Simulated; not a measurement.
# Nb2S4Cs4, a composed functional: a self-consistent calculation at fixed positions

Program: an electronic-structure code (development build), plane waves with its own PAW datasets. The cell is a known structure type with other elements put in, then strained and with its atoms displaced. It was generated, and needn't be a real material.

## Input

Lengths are in Å, energies in eV and positions fractional. Keys for the starting density, mixing and convergence are left out.

```yaml
crystal:
  lattice:
    - [0.114775, -0.05049, 6.532334]
    - [7.479067, -0.095245, 0.135801]
    - [3.595668, 7.130382, -3.252508]
  atoms:
    - { symbol: Nb, position: [0.24365, 0.00168, 0.992431] }
    - { symbol: Nb, position: [0.716409, 0.014778, 0.98639] }
    - { symbol: S, position: [0.894717, 0.268102, 0.81555] }
    - { symbol: S, position: [0.084588, 0.736178, 0.181659] }
    - { symbol: S, position: [0.60047, 0.085127, 0.191146] }
    - { symbol: S, position: [0.400747, 0.913946, 0.815441] }
    - { symbol: Cs, position: [0.155137, 0.207996, 0.284826] }
    - { symbol: Cs, position: [0.844306, 0.81859, 0.696916] }
    - { symbol: Cs, position: [0.360999, 0.492897, 0.716258] }
    - { symbol: Cs, position: [0.641536, 0.515318, 0.300828] }
kpoints:
  mp_grid: { grid: [3, 3, 3], shift: [0.0, 0.0, 0.5] }
magnetization:
  spin_polarized: false
scf:
  occupations: { method: fermi_dirac }
  lower_state_search: "off"
hamiltonian:
  pseudopotentials: { kind: paw }
  xc: { exchange: r2scan, correlation: pbe }
basis:
  ecutwfc: 500
```

## Result

- Free energy: -35501.5087 eV per cell, -3550.1509 eV per atom (its zero depends on the PAW datasets)
- Energy extrapolated to zero smearing: -35501.4178 eV per cell
- Valence electrons: 86
- k-points at the start of the run: 14
- Spin: not polarised

Electrons near each atom are the smooth valence density's integral over a sphere (radii in Å: Nb 1.40, S 1.32, Cs 1.40). The spheres may overlap, only waves up to 11 Å⁻¹ are summed, and the values aren't ionic charges.

| Atom | Electrons |
|---|---|
| Nb 1 | 11.35 |
| Nb 2 | 11.40 |
| S 3 | 5.42 |
| S 4 | 5.36 |
| S 5 | 5.44 |
| S 6 | 5.51 |
| Cs 7 | 6.70 |
| Cs 8 | 6.70 |
| Cs 9 | 6.71 |
| Cs 10 | 6.70 |

Long-wave Fourier components of the smooth valence density, as its integral over the cell times exp(-iG·r), in electrons:

| h k l | d, Å | Re | Im |
|---|---|---|---|
| 0 0 1 | 7.151 | 23.6 | 1.42 |
| 0 1 0 | 6.691 | 21.2 | -1.16 |
| 0 1 1 | 6.558 | 20.7 | 0.30 |
| 1 0 -1 | 5.972 | -0.59 | -0.56 |
| 1 0 0 | 5.907 | -2.67 | 0.40 |
| 1 1 0 | 5.006 | -0.23 | 0.51 |
| 1 -1 -1 | 4.833 | -2.15 | 0.21 |
| 1 1 -1 | 4.155 | 1.49 | -1.54 |
| 0 1 -1 | 4.064 | 25.6 | -2.80 |
| 1 1 1 | 4.048 | -2.28 | 1.16 |
| 1 -1 0 | 4.013 | 0.25 | 0.09 |
| 1 -1 -2 | 3.995 | -3.96 | -0.34 |
| 0 1 2 | 3.975 | 25.5 | 0.80 |
| 1 0 -2 | 3.877 | -0.35 | 1.76 |

This state isn't known to be the ground state.
